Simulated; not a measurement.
# Co3B2CePr3Li3Pb3, r2SCAN: a self-consistent calculation at fixed positions

Program: an electronic-structure code (development build), plane waves with its own PAW datasets. The cell is a stack of two films. It was generated, and needn't be a real material.

## Input

Lengths are in Å, energies in eV and positions fractional. Keys for the starting density, mixing and convergence are left out.

```yaml
crystal:
  lattice:
    - [5.020108, -0.012373, -0.012308]
    - [2.520766, -4.334884, -0.004392]
    - [-0.036123, -0.005973, 14.596314]
  atoms:
    - { symbol: Co, position: [0.385825, 0.242149, 0.047803] }
    - { symbol: Co, position: [0.872448, 0.246667, 0.045486] }
    - { symbol: Co, position: [0.411963, 0.727073, 0.044307] }
    - { symbol: B, position: [0.197635, 0.077414, 0.16289] }
    - { symbol: B, position: [0.562435, 0.399408, 0.149996] }
    - { symbol: Ce, position: [0.917338, 0.688239, 0.135771] }
    - { symbol: Pr, position: [0.980285, 0.482351, 0.656158] }
    - { symbol: Pr, position: [0.985063, 0.500036, 0.88786] }
    - { symbol: Pr, position: [0.997379, 0.479121, 0.409176] }
    - { symbol: Li, position: [0.373301, 0.776731, 0.544688] }
    - { symbol: Li, position: [0.363549, 0.806991, 0.258977] }
    - { symbol: Li, position: [0.699183, 0.189592, 0.801569] }
    - { symbol: Pb, position: [0.678777, 0.157077, 0.530576] }
    - { symbol: Pb, position: [0.71208, 0.159754, 0.299674] }
    - { symbol: Pb, position: [0.318653, 0.829897, 0.786819] }
kpoints:
  mp_grid: { grid: [4, 4, 2], shift: [0.5, 0.5, 0.0] }
magnetization:
  spin_polarized: false
scf:
  occupations: { method: fermi_dirac }
  lower_state_search: standard
hamiltonian:
  pseudopotentials: { kind: paw }
  xc: r2scan
basis:
  ecutwfc: 500
```

## Result

- Free energy: -79517.3148 eV per cell, -5301.1543 eV per atom (its zero depends on the PAW datasets)
- Energy extrapolated to zero smearing: -79516.6749 eV per cell
- Valence electrons: 159
- k-points at the start of the run: 16
- Spin: not polarised

Electrons near each atom are the smooth valence density's integral over a sphere (radii in Å: Co 1.39, B 1.15, Ce 1.40, Pr 1.40, Li 1.40, Pb 1.40). The spheres may overlap, only waves up to 11 Å⁻¹ are summed, and the values aren't ionic charges.

| Atom | Electrons |
|---|---|
| Co 1 | 16.96 |
| Co 2 | 17.04 |
| Co 3 | 16.83 |
| B 4 | 2.59 |
| B 5 | 2.78 |
| Ce 6 | 9.49 |
| Pr 7 | 10.38 |
| Pr 8 | 10.43 |
| Pr 9 | 10.40 |
| Li 10 | 2.70 |
| Li 11 | 3.24 |
| Li 12 | 2.74 |
| Pb 13 | 12.20 |
| Pb 14 | 12.23 |
| Pb 15 | 12.24 |

Long-wave Fourier components of the smooth valence density, as its integral over the cell times exp(-iG·r), in electrons:

| h k l | d, Å | Re | Im |
|---|---|---|---|
| 0 0 1 | 14.596 | 34.7 | -12.5 |
| 0 0 2 | 7.298 | 27.0 | -21.8 |
| 0 0 3 | 4.865 | 13.2 | -32.3 |
| 1 1 0 | 4.352 | 3.80 | -6.26 |
| 1 0 0 | 4.333 | 1.78 | 6.19 |
| 0 1 0 | 4.329 | -10.5 | -18.1 |
| 1 1 -1 | 4.175 | -5.58 | -10.8 |
| 1 1 1 | 4.166 | 15.9 | -22.7 |
| 1 0 -1 | 4.160 | -20.4 | -21.7 |
| 0 1 1 | 4.151 | -16.4 | -4.35 |
| 0 1 -1 | 4.149 | 8.62 | 5.16 |
| 1 0 1 | 4.149 | 2.33 | -11.0 |
| 1 1 -2 | 3.744 | 1.46 | 3.14 |
| 1 0 -2 | 3.734 | -5.79 | -7.03 |

This state isn't known to be the ground state.
